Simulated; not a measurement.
# BYbRh3, r2SCAN: a self-consistent calculation at fixed positions

Program: an electronic-structure code (development build), plane waves with its own PAW datasets. The cell is strained, with displaced atoms. It was generated, and needn't be a real material.

## Input

Lengths are in Å, energies in eV and positions fractional. Keys for the starting density, mixing and convergence are left out.

```yaml
crystal:
  lattice:
    - [4.124196, -0.065315, -0.070924]
    - [-0.065315, 4.286688, -0.022576]
    - [-0.070924, -0.022576, 4.077907]
  atoms:
    - { symbol: B, position: [0.513826, 0.504349, 0.536366] }
    - { symbol: Yb, position: [0.008853, 0.992837, 0.994628] }
    - { symbol: Rh, position: [0.961838, 0.461335, 0.492835] }
    - { symbol: Rh, position: [0.513547, 0.973188, 0.494973] }
    - { symbol: Rh, position: [0.500104, 0.500437, 0.994779] }
kpoints:
  mp_grid: { grid: [5, 4, 5], shift: [0.0, 0.5, 0.0] }
magnetization:
  spin_polarized: false
scf:
  occupations: { method: fermi_dirac }
  lower_state_search: standard
hamiltonian:
  pseudopotentials: { kind: paw }
  xc: r2scan
basis:
  ecutwfc: 500
```

## Result

- Free energy: -33210.8572 eV per cell, -6642.1714 eV per atom (its zero depends on the PAW datasets)
- Energy extrapolated to zero smearing: -33210.6983 eV per cell
- Valence electrons: 78
- k-points at the start of the run: 50
- Spin: not polarised

Electrons near each atom are the smooth valence density's integral over a sphere (radii in Å: B 1.15, Yb 1.40, Rh 1.40). The spheres may overlap, only waves up to 11 Å⁻¹ are summed, and the values aren't ionic charges.

| Atom | Electrons |
|---|---|
| B 1 | 3.78 |
| Yb 2 | 22.16 |
| Rh 3 | 16.61 |
| Rh 4 | 16.48 |
| Rh 5 | 16.62 |

Long-wave Fourier components of the smooth valence density, as the integral over the cell of the density times exp(-iG·r), in electrons:

| h k l | d, Å | Re | Im |
|---|---|---|---|
| 0 1 0 | 4.285 | 4.19 | 0.00 |
| 1 0 0 | 4.121 | 3.67 | 3.41 |
| 0 0 1 | 4.076 | 4.09 | 0.54 |
| 1 -1 0 | 3.018 | 7.29 | 1.02 |
| 0 1 -1 | 2.970 | 6.85 | 1.49 |
| 1 0 -1 | 2.950 | 7.03 | -4.19 |
| 0 1 1 | 2.936 | 6.63 | 1.44 |
| 1 1 0 | 2.925 | 8.17 | -6.19 |
| 1 0 1 | 2.849 | 7.19 | -4.59 |
| 1 -1 -1 | 2.446 | 39.0 | -5.23 |
| 1 1 -1 | 2.414 | 38.1 | 3.09 |
| 1 -1 1 | 2.405 | 38.6 | -1.85 |
| 1 1 1 | 2.340 | 36.6 | 6.07 |
| 0 2 0 | 2.142 | 34.2 | 6.95 |

This state isn't known to be the ground state.
